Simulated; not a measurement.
# Si2Co2Y, a composed functional: a self-consistent calculation at fixed positions

Program: an electronic-structure code (development build), plane waves with its own PAW datasets. The cell is a known structure type with other elements put in, at an estimated volume. It was generated, and needn't be a real material.

## Input

Lengths are in Å, energies in eV and positions fractional. Keys for the starting density, mixing and convergence are left out.

```yaml
crystal:
  lattice:
    - [0.0, 3.92802516, 0.0]
    - [3.92802516, 0.0, 0.0]
    - [1.96401258, 1.96401258, -4.73764152]
  atoms:
    - { symbol: Si, position: [0.37, 0.37, 0.26] }
    - { symbol: Si, position: [0.63, 0.63, 0.74] }
    - { symbol: Co, position: [0.75, 0.25, 0.5], spin: 3.0 }
    - { symbol: Co, position: [0.25, 0.75, 0.5], spin: -3.0 }
    - { symbol: "Y", position: [0.0, 0.0, 0.0] }
kpoints:
  mp_grid: { grid: [3, 3, 2], shift: [0, 0, 0] }
magnetization:
  spin_polarized: true
scf:
  occupations: { method: fermi_dirac }
hamiltonian:
  pseudopotentials: { kind: paw }
  xc:
    exchange: pbe
    correlation: pbe
    exx: { coeff: 0.142, omega: 0.207 }
basis:
  ecutwfc: 420
```

## Result

The hybrid ran on the mesh above. Its free energy and density were then corrected to a 5×5×4 mesh, by adding the change that a PBE run showed between the two meshes.

- Free energy: -15375.8025 eV per cell, -3075.1605 eV per atom (its zero depends on the PAW datasets)
- Valence electrons: 53
- k-points at the start of the run: 8
- Spin: collinear
- Total spin moment of the cell: about -0.2 μB

Electrons near each atom are the smooth valence density's integral over a sphere (radii in Å: Si 1.40, Co 1.39, Y 1.40). The spheres may overlap, only waves up to 11 Å⁻¹ are summed, and the values aren't ionic charges. The spin moments are the program's own, from other spheres that don't overlap.

| Atom | Electrons | Spin moment, μB |
|---|---|---|
| Si 1 | 3.87 | 0.01 |
| Si 2 | 3.87 | 0.01 |
| Co 3 | 17.21 | -0.19 |
| Co 4 | 17.21 | -0.19 |
| Y 5 | 8.92 | 0.01 |

Long-wave Fourier components of the smooth valence density, as its integral over the cell times exp(-iG·r), in electrons:

| h k l | d, Å | Re | Im |
|---|---|---|---|
| 0 0 1 | 4.738 | -22.4 | 0.00 |
| 0 1 0 | 3.629 | 4.07 | 0.00 |
| 0 1 1 | 3.629 | 4.08 | 0.00 |
| 1 0 0 | 3.629 | 4.07 | 0.00 |
| 1 0 1 | 3.629 | 4.08 | 0.00 |
| 1 1 1 | 2.777 | -17.9 | 0.00 |
| 1 -1 0 | 2.777 | -17.9 | 0.00 |
| 0 1 2 | 2.461 | 4.80 | 0.00 |
| 0 1 -1 | 2.461 | 4.80 | 0.00 |
| 1 0 2 | 2.461 | 4.80 | 0.00 |
| 1 0 -1 | 2.461 | 4.80 | 0.00 |
| 1 1 0 | 2.396 | 25.8 | 0.00 |
| 1 1 2 | 2.396 | 25.8 | 0.00 |
| 1 -1 1 | 2.396 | 25.8 | 0.00 |

This state isn't known to be the ground state.
